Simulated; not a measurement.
# Pd2Ta, a composed functional: a self-consistent calculation at fixed positions

Program: an electronic-structure code (development build), plane waves with its own PAW datasets. The cell is a crystal's, with a point defect. It was generated, and needn't be a real material.

## Input

Lengths are in Å, energies in eV and positions fractional. Keys for the starting density, mixing and convergence are left out.

```yaml
crystal:
  lattice:
    - [-0.00044, 3.860814, 0.013386]
    - [3.831669, -0.00044, -0.019051]
    - [1.935201, 1.916425, -3.984518]
  atoms:
    - { symbol: Pd, position: [0.249167, 0.73048, 0.520386], spin: 1.0 }
    - { symbol: Ta, position: [0.993328, 0.004362, 0.001453] }
    - { symbol: Pd, position: [0.501216, 0.510449, 0.994617], spin: 1.0 }
kpoints:
  mp_grid: { grid: [3, 3, 3], shift: [0, 0, 0] }
magnetization:
  spin_polarized: true
scf:
  occupations: { method: fermi_dirac }
hamiltonian:
  pseudopotentials: { kind: paw }
  xc:
    exchange: hjs_pbesol
    correlation: pbesol
    exx: { coeff: 0.321, omega: 0.193 }
basis:
  ecutwfc: 420
```

## Result

The hybrid ran on the mesh above. Its free energy and density were then corrected to a 5×5×5 mesh, by adding the change that a PBEsol run showed between the two meshes.

- Free energy: -23714.3365 eV per cell, -7904.7788 eV per atom (its zero depends on the PAW datasets)
- Valence electrons: 49
- k-points at the start of the run: 14
- Spin: collinear, with every site's spin moment under 0.01 μB

Electrons near each atom are the smooth valence density's integral over a sphere (radii in Å: Pd 1.40, Ta 1.40). The spheres may overlap, only waves up to 11 Å⁻¹ are summed, and the values aren't ionic charges.

| Atom | Electrons |
|---|---|
| Pd 1 | 17.45 |
| Ta 2 | 10.85 |
| Pd 3 | 17.50 |

Long-wave Fourier components of the smooth valence density, as the integral over the cell of the density times exp(-iG·r), in electrons:

| h k l | d, Å | Re | Im |
|---|---|---|---|
| 0 0 1 | 3.982 | 8.40 | 2.19 |
| 1 0 0 | 3.483 | -5.43 | -12.5 |
| 0 1 1 | 3.466 | -5.57 | -12.7 |
| 1 0 1 | 3.465 | -3.90 | 12.7 |
| 0 1 0 | 3.439 | -7.05 | 13.4 |
| 1 -1 0 | 2.720 | 5.64 | 2.27 |
| 1 1 1 | 2.719 | 5.59 | -0.40 |
| 1 -1 -1 | 2.258 | 21.7 | 0.64 |
| 1 1 2 | 2.248 | 21.5 | -1.18 |
| 1 1 0 | 2.243 | 21.4 | 0.54 |
| 1 -1 1 | 2.233 | 21.1 | -1.06 |
| 1 0 -1 | 2.194 | -5.44 | 8.75 |
| 0 1 2 | 2.192 | -3.17 | 8.00 |
| 1 0 2 | 2.180 | -6.34 | -8.32 |

This state isn't known to be the ground state.
